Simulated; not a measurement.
# Na8Cl7S, PBE: a self-consistent calculation at fixed positions

Program: an electronic-structure code (development build), plane waves with its own PAW datasets. The cell is a crystal's, with a point defect. It was generated, and needn't be a real material.

## Input

Lengths are in Å, energies in eV and positions fractional. Keys for the starting density, mixing and convergence are left out.

```yaml
crystal:
  lattice:
    - [0.0, 5.66289214, 5.66289214]
    - [5.66289214, 0.0, 5.66289214]
    - [5.66289214, 5.66289214, 0.0]
  atoms:
    - { symbol: Na, position: [0.0, 0.0, 0.0] }
    - { symbol: Na, position: [0.002597616, 0.002597616, 0.497402384] }
    - { symbol: Na, position: [0.002597616, 0.497402384, 0.002597616] }
    - { symbol: Na, position: [0.002597616, 0.497402384, 0.497402384] }
    - { symbol: Na, position: [0.497402384, 0.002597616, 0.002597616] }
    - { symbol: Na, position: [0.497402384, 0.002597616, 0.497402384] }
    - { symbol: Na, position: [0.497402384, 0.497402384, 0.002597616] }
    - { symbol: Na, position: [0.5, 0.5, 0.5] }
    - { symbol: Cl, position: [0.25, 0.25, 0.25] }
    - { symbol: Cl, position: [0.25, 0.25, 0.75] }
    - { symbol: Cl, position: [0.25, 0.75, 0.25] }
    - { symbol: Cl, position: [0.25, 0.75, 0.75] }
    - { symbol: Cl, position: [0.75, 0.25, 0.25] }
    - { symbol: Cl, position: [0.75, 0.25, 0.75] }
    - { symbol: Cl, position: [0.75, 0.75, 0.25] }
    - { symbol: S, position: [0.75, 0.75, 0.75], spin: 1.0 }
kpoints:
  mp_grid: { grid: [3, 3, 3], shift: [0.0, 0.0, 0.0] }
magnetization:
  spin_polarized: true
scf:
  occupations: { method: fermi_dirac }
hamiltonian:
  pseudopotentials: { kind: paw }
  xc: pbe
basis:
  ecutwfc: 420
```

## Result

- Free energy: -20375.7190 eV per cell, -1273.4824 eV per atom (its zero depends on the PAW datasets)
- Energy extrapolated to zero smearing: -20375.6389 eV per cell
- Valence electrons: 127
- k-points at the start of the run: 4
- Spin: collinear
- Total spin moment of the cell: about 1.0 μB

Electrons near each atom are the smooth valence density's integral over a sphere (radii in Å: Na 1.40, Cl 1.28, S 1.32). The spheres may overlap, only waves up to 11 Å⁻¹ are summed, and the values aren't ionic charges. The spin moments are the program's own, from other spheres that don't overlap.

| Atom | Electrons | Spin moment, μB |
|---|---|---|
| Na 1 | 8.25 | 0.00 |
| Na 2 | 8.26 | 0.00 |
| Na 3 | 8.26 | 0.00 |
| Na 4 | 8.26 | 0.00 |
| Na 5 | 8.26 | 0.00 |
| Na 6 | 8.26 | 0.00 |
| Na 7 | 8.26 | 0.00 |
| Na 8 | 8.25 | 0.00 |
| Cl 9 | 6.25 | 0.00 |
| Cl 10 | 6.24 | 0.02 |
| Cl 11 | 6.24 | 0.02 |
| Cl 12 | 6.24 | 0.02 |
| Cl 13 | 6.24 | 0.02 |
| Cl 14 | 6.24 | 0.02 |
| Cl 15 | 6.24 | 0.02 |
| S 16 | 5.10 | 0.65 |

Long-wave Fourier components of the smooth valence density, as its integral over the cell times exp(-iG·r), in electrons:

| h k l | d, Å | Re | Im |
|---|---|---|---|
| 0 0 1 | 6.539 | 0.00 | -1.79 |
| 0 1 0 | 6.539 | 0.00 | -1.79 |
| 1 0 0 | 6.539 | 0.00 | -1.79 |
| 1 1 1 | 6.539 | 0.00 | 1.79 |
| 0 1 1 | 5.663 | 1.00 | 0.00 |
| 1 0 1 | 5.663 | 1.00 | 0.00 |
| 1 1 0 | 5.663 | 1.00 | 0.00 |
| 0 1 -1 | 4.004 | -1.00 | 0.00 |
| 1 0 -1 | 4.004 | -1.00 | 0.00 |
| 1 1 2 | 4.004 | -1.00 | 0.00 |
| 1 -1 0 | 4.004 | -1.00 | 0.00 |
| 1 2 1 | 4.004 | -1.00 | 0.00 |
| 2 1 1 | 4.004 | -1.00 | 0.00 |
| 0 1 2 | 3.415 | 0.00 | 0.77 |

This state isn't known to be the ground state.
